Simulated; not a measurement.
# BaGeP2O8, r2SCAN with spin-orbit coupling: a self-consistent calculation at fixed positions

Program: an electronic-structure code (development build), plane waves with its own PAW datasets. The cell is a known structure type with other elements put in, at an estimated volume. It was generated, and needn't be a real material.

## Input

Lengths are in Å, energies in eV and positions fractional. Keys for the starting density, mixing and convergence are left out.

```yaml
crystal:
  lattice:
    - [4.006746, 2.558776, 0.0]
    - [4.006746, -2.558776, 0.0]
    - [0.612397, 0.0, -7.676719]
  atoms:
    - { symbol: Ba, position: [0.0, 0.0, 0.0] }
    - { symbol: Ge, position: [0.0, 0.0, 0.5] }
    - { symbol: P, position: [0.62946, 0.62946, 0.70768] }
    - { symbol: P, position: [0.37054, 0.37054, 0.29232] }
    - { symbol: O, position: [0.761, 0.281, 0.6888] }
    - { symbol: O, position: [0.719, 0.239, 0.3112] }
    - { symbol: O, position: [0.239, 0.719, 0.3112] }
    - { symbol: O, position: [0.281, 0.761, 0.6888] }
    - { symbol: O, position: [0.7602, 0.7602, 0.5592] }
    - { symbol: O, position: [0.2398, 0.2398, 0.4408] }
    - { symbol: O, position: [0.6872, 0.6872, 0.8838] }
    - { symbol: O, position: [0.3128, 0.3128, 0.1162] }
kpoints:
  mp_grid: { grid: [4, 4, 3], shift: [0.0, 0.0, 0.0] }
magnetization:
  noncollinear: true
  spin_orbit: true
scf:
  occupations: { method: fermi_dirac, width: 0.0304 }
hamiltonian:
  pseudopotentials: { kind: paw_fr }
  xc: r2scan
basis:
  ecutwfc: 500
```

## Result

- Free energy: -16326.4707 eV per cell, -1360.5392 eV per atom (its zero depends on the PAW datasets)
- Energy extrapolated to zero smearing: -16326.4707 eV per cell
- Valence electrons: 82
- k-points at the start of the run: 17
- Spin: spinor wavefunctions, with every site's spin moment under 0.01 μB

Electrons near each atom are the smooth valence density's integral over a sphere (radii in Å: Ba 1.40, Ge 1.40, P 1.39, O 0.95). The spheres may overlap, only waves up to 11 Å⁻¹ are summed, and the values aren't ionic charges.

| Atom | Electrons |
|---|---|
| Ba 1 | 7.34 |
| Ge 2 | 13.52 |
| P 3 | 10.68 |
| P 4 | 10.68 |
| O 5 | 5.98 |
| O 6 | 5.98 |
| O 7 | 5.98 |
| O 8 | 5.98 |
| O 9 | 6.01 |
| O 10 | 6.01 |
| O 11 | 5.99 |
| O 12 | 5.99 |

Long-wave Fourier components of the smooth valence density, as its integral over the cell times exp(-iG·r), in electrons:

| h k l | d, Å | Re | Im |
|---|---|---|---|
| 0 0 1 | 7.677 | -17.6 | 0.00 |
| 0 1 0 | 4.309 | 8.20 | 0.00 |
| 1 0 0 | 4.309 | 8.20 | 0.00 |
| 1 1 0 | 3.994 | 17.9 | 0.00 |
| 0 0 2 | 3.838 | 5.47 | 0.00 |
| 0 1 1 | 3.828 | -21.3 | 0.00 |
| 1 0 1 | 3.828 | -21.3 | 0.00 |
| 0 1 -1 | 3.691 | 5.26 | 0.00 |
| 1 0 -1 | 3.691 | 5.26 | 0.00 |
| 1 1 1 | 3.664 | 4.48 | 0.00 |
| 1 1 -1 | 3.433 | -21.4 | 0.00 |
| 0 1 2 | 2.929 | 13.9 | 0.00 |
| 1 0 2 | 2.929 | 13.9 | 0.00 |
| 1 1 2 | 2.885 | -4.40 | 0.00 |

This state isn't known to be the ground state.
